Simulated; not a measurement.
# MnO3Y, LDA +U: a self-consistent calculation at fixed positions

Program: an electronic-structure code (development build), plane waves with its own PAW datasets. The cell is a known structure type with other elements put in, at an estimated volume. It was generated, and needn't be a real material.

## Input

Lengths are in Å, energies in eV and positions fractional. Keys for the starting density, mixing and convergence are left out.

```yaml
crystal:
  lattice:
    - [3.97500383, 0.0, 0.0]
    - [0.0, 3.97500383, 0.0]
    - [0.0, 0.0, 3.97500383]
  atoms:
    - { symbol: Mn, position: [0.0, 0.0, 0.0], spin: 4.0 }
    - { symbol: O, position: [0.5, 0.0, 0.0] }
    - { symbol: O, position: [0.0, 0.5, 0.0] }
    - { symbol: O, position: [0.0, 0.0, 0.5] }
    - { symbol: "Y", position: [0.5, 0.5, 0.5] }
kpoints:
  mp_grid: { grid: [5, 5, 5], shift: [0.0, 0.0, 0.0] }
magnetization:
  spin_polarized: true
scf:
  occupations: { method: fermi_dirac, width: 0.0382 }
hamiltonian:
  pseudopotentials: { kind: paw }
  xc: lda
  hubbard:
    projectors: all-electron-ortho-atomic
    sites: [{ species: Mn, l: d, u_eff: 2.46 }]
basis:
  ecutwfc: 420
```

## Result

- Free energy: -9255.0803 eV per cell, -1851.0161 eV per atom (its zero depends on the PAW datasets)
- Energy extrapolated to zero smearing: -9255.0793 eV per cell
- Valence electrons: 44
- k-points at the start of the run: 10
- Spin: collinear
- Total spin moment of the cell: about 4.0 μB

Electrons near each atom are the smooth valence density's integral over a sphere (radii in Å: Mn 1.40, O 0.95, Y 1.40). The spheres may overlap, only waves up to 11 Å⁻¹ are summed, and the values aren't ionic charges. The spin moments are the program's own, from other spheres that don't overlap.

| Atom | Electrons | Spin moment, μB |
|---|---|---|
| Mn 1 | 15.15 | 3.39 |
| O 2 | 5.62 | 0.01 |
| O 3 | 5.62 | 0.01 |
| O 4 | 5.62 | 0.01 |
| Y 5 | 8.50 | 0.02 |

Eigenvalues of the Hubbard occupation matrices (spin up; spin down):

- Mn 1 3d: 0.75 0.75 0.99 0.99 0.99; 0.09 0.09 0.09 0.20 0.20

Long-wave Fourier components of the smooth valence density, as the integral over the cell of the density times exp(-iG·r), in electrons:

| h k l | d, Å | Re | Im |
|---|---|---|---|
| 0 0 1 | 3.975 | 10.2 | 0.00 |
| 0 1 0 | 3.975 | 10.2 | 0.00 |
| 1 0 0 | 3.975 | 10.2 | 0.00 |
| 0 1 1 | 2.811 | 10.3 | 0.00 |
| 0 1 -1 | 2.811 | 10.3 | 0.00 |
| 1 0 1 | 2.811 | 10.3 | 0.00 |
| 1 0 -1 | 2.811 | 10.3 | 0.00 |
| 1 1 0 | 2.811 | 10.3 | 0.00 |
| 1 -1 0 | 2.811 | 10.3 | 0.00 |
| 1 1 1 | 2.295 | -5.80 | 0.00 |
| 1 1 -1 | 2.295 | -5.80 | 0.00 |
| 1 -1 1 | 2.295 | -5.80 | 0.00 |
| 1 -1 -1 | 2.295 | -5.80 | 0.00 |
| 0 0 2 | 1.988 | 19.1 | 0.00 |

This state isn't known to be the ground state.
